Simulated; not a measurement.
# Dy2Ru2As2O2Ge, PBE: a self-consistent calculation at fixed positions

Program: an electronic-structure code (development build), plane waves with its own PAW datasets. The cell is a crystal's, with a point defect. It was generated, and needn't be a real material.

## Input

Lengths are in Å, energies in eV and positions fractional. Keys for the starting density, mixing and convergence are left out.

```yaml
crystal:
  lattice:
    - [4.136139, 0.022223, -0.015456]
    - [0.022223, 4.128995, 0.128232]
    - [-0.030905, 0.256406, 8.242532]
  atoms:
    - { symbol: Dy, position: [0.235999, 0.235103, 0.126714] }
    - { symbol: Dy, position: [0.764457, 0.765219, 0.869264] }
    - { symbol: Ru, position: [0.747701, 0.244401, 0.516619] }
    - { symbol: Ru, position: [0.26318, 0.733206, 0.518121] }
    - { symbol: As, position: [0.220671, 0.245002, 0.657447] }
    - { symbol: As, position: [0.740434, 0.751631, 0.338208] }
    - { symbol: O, position: [0.747223, 0.21879, 0.999925] }
    - { symbol: O, position: [0.218509, 0.734322, 0.992406] }
    - { symbol: Ge, position: [0.742997, 0.544855, 0.149221] }
kpoints:
  mp_grid: { grid: [4, 5, 3], shift: [0.5, 0.0, 0.5] }
magnetization:
  spin_polarized: false
scf:
  occupations: { method: fermi_dirac }
  lower_state_search: "off"
hamiltonian:
  pseudopotentials: { kind: paw }
  xc: pbe
basis:
  ecutwfc: 420
```

## Result

- Free energy: -48101.5748 eV per cell, -5344.6194 eV per atom (its zero depends on the PAW datasets)
- Energy extrapolated to zero smearing: -48100.8931 eV per cell
- Valence electrons: 128
- k-points at the start of the run: 30
- Spin: not polarised

Electrons near each atom are the smooth valence density's integral over a sphere (radii in Å: Dy 1.40, Ru 1.40, As 1.40, O 0.95, Ge 1.40). The spheres may overlap, only waves up to 11 Å⁻¹ are summed, and the values aren't ionic charges.

| Atom | Electrons |
|---|---|
| Dy 1 | 18.29 |
| Dy 2 | 18.18 |
| Ru 3 | 15.37 |
| Ru 4 | 15.37 |
| As 5 | 14.70 |
| As 6 | 15.18 |
| O 7 | 5.76 |
| O 8 | 5.68 |
| Ge 9 | 14.80 |

Long-wave Fourier components of the smooth valence density, as its integral over the cell times exp(-iG·r), in electrons:

| h k l | d, Å | Re | Im |
|---|---|---|---|
| 0 0 1 | 8.230 | 0.17 | -6.96 |
| 1 0 0 | 4.136 | 3.46 | 11.5 |
| 0 1 0 | 4.123 | -7.86 | 3.21 |
| 0 0 2 | 4.115 | 19.1 | -15.9 |
| 0 1 1 | 3.781 | -2.91 | 10.6 |
| 1 0 -1 | 3.707 | -4.41 | 3.63 |
| 1 0 1 | 3.684 | 9.83 | 8.93 |
| 0 1 -1 | 3.598 | -3.58 | -6.48 |
| 0 1 2 | 3.008 | -38.9 | 6.97 |
| 1 1 0 | 2.936 | -18.9 | -8.95 |
| 1 0 -2 | 2.929 | 32.7 | -2.43 |
| 1 0 2 | 2.906 | -33.6 | -5.32 |
| 1 -1 0 | 2.904 | 20.1 | -4.46 |
| 0 1 -2 | 2.826 | 41.7 | -10.4 |

This state isn't known to be the ground state.
